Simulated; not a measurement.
# Cl16Os4, a composed functional: a self-consistent calculation at fixed positions

Program: an electronic-structure code (development build), plane waves with its own PAW datasets. The cell is strained, with displaced atoms. It was generated, and needn't be a real material.

## Input

Lengths are in Å, energies in eV and positions fractional. Keys for the starting density, mixing and convergence are left out.

```yaml
crystal:
  lattice:
    - [3.817884, 4.069408, 7.283762]
    - [3.865505, -4.036878, -0.045536]
    - [3.811953, 3.907999, -7.186085]
  atoms:
    - { symbol: Cl, position: [0.456097, 0.854815, 0.71858] }
    - { symbol: Cl, position: [0.225594, 0.810983, 0.963553] }
    - { symbol: Cl, position: [0.979644, 0.772566, 0.252578] }
    - { symbol: Cl, position: [0.724582, 0.856872, 0.46145] }
    - { symbol: Cl, position: [0.280361, 0.208897, 0.511477] }
    - { symbol: Cl, position: [0.013092, 0.172561, 0.7724] }
    - { symbol: Cl, position: [0.758928, 0.201337, 0.018866] }
    - { symbol: Cl, position: [0.528463, 0.205547, 0.259038] }
    - { symbol: Os, position: [0.994075, 0.987119, 0.013656] }
    - { symbol: Os, position: [0.49296, 0.011471, 0.505283] }
    - { symbol: Os, position: [0.259385, 0.992949, 0.753172] }
    - { symbol: Os, position: [0.749962, 0.970917, 0.256672] }
    - { symbol: Cl, position: [0.129647, 0.295744, 0.149597] }
    - { symbol: Cl, position: [0.636948, 0.303942, 0.654756] }
    - { symbol: Cl, position: [0.392382, 0.26745, 0.90245] }
    - { symbol: Cl, position: [0.897552, 0.289937, 0.376447] }
    - { symbol: Cl, position: [0.358627, 0.677918, 0.360887] }
    - { symbol: Cl, position: [0.103635, 0.716446, 0.620038] }
    - { symbol: Cl, position: [0.856661, 0.753814, 0.859031] }
    - { symbol: Cl, position: [0.601948, 0.719508, 0.110507] }
kpoints:
  mp_grid: { grid: [2, 3, 2], shift: [0.0, 0.5, 0.5] }
magnetization:
  spin_polarized: false
scf:
  occupations: { method: fermi_dirac, width: 0.0111 }
  lower_state_search: "off"
hamiltonian:
  pseudopotentials: { kind: paw }
  xc: { exchange: { rpw86: 0.63, slater: 0.37 }, correlation: pbe }
basis:
  ecutwfc: 420
```

## Result

- Free energy: -62318.1330 eV per cell, -3115.9067 eV per atom (its zero depends on the PAW datasets)
- Energy extrapolated to zero smearing: -62318.1280 eV per cell
- Valence electrons: 176
- k-points at the start of the run: 6
- Spin: not polarised

Electrons near each atom are the smooth valence density's integral over a sphere (radii in Å: Cl 1.28, Os 1.40). The spheres may overlap, only waves up to 11 Å⁻¹ are summed, and the values aren't ionic charges.

| Atom | Electrons |
|---|---|
| Cl 1 | 6.61 |
| Cl 2 | 6.28 |
| Cl 3 | 6.16 |
| Cl 4 | 6.56 |
| Cl 5 | 6.24 |
| Cl 6 | 6.18 |
| Cl 7 | 6.17 |
| Cl 8 | 6.16 |
| Os 9 | 15.01 |
| Os 10 | 14.95 |
| Os 11 | 15.39 |
| Os 12 | 15.35 |
| Cl 13 | 6.22 |
| Cl 14 | 6.24 |
| Cl 15 | 6.34 |
| Cl 16 | 6.23 |
| Cl 17 | 6.18 |
| Cl 18 | 6.30 |
| Cl 19 | 6.46 |
| Cl 20 | 6.36 |

Long-wave Fourier components of the smooth valence density, as its integral over the cell times exp(-iG·r), in electrons:

| h k l | d, Å | Re | Im |
|---|---|---|---|
| 1 0 0 | 8.841 | -1.24 | -0.29 |
| 0 0 1 | 8.701 | -0.21 | -1.72 |
| 1 0 -1 | 7.234 | -2.46 | 3.82 |
| 0 1 0 | 5.583 | 59.5 | 1.32 |
| 1 0 1 | 5.513 | 55.6 | -0.97 |
| 1 -1 0 | 4.818 | -1.09 | -2.32 |
| 0 1 -1 | 4.754 | -0.56 | -3.55 |
| 0 1 1 | 4.646 | 1.52 | 5.53 |
| 1 1 0 | 4.629 | -1.82 | 5.83 |
| 1 -1 -1 | 4.453 | -4.27 | 4.06 |
| 2 0 -1 | 4.445 | 2.31 | -0.24 |
| 2 0 0 | 4.420 | 1.64 | 3.96 |
| 1 0 -2 | 4.392 | -1.50 | -2.65 |
| 1 1 -1 | 4.388 | 0.08 | -4.33 |

This state isn't known to be the ground state.
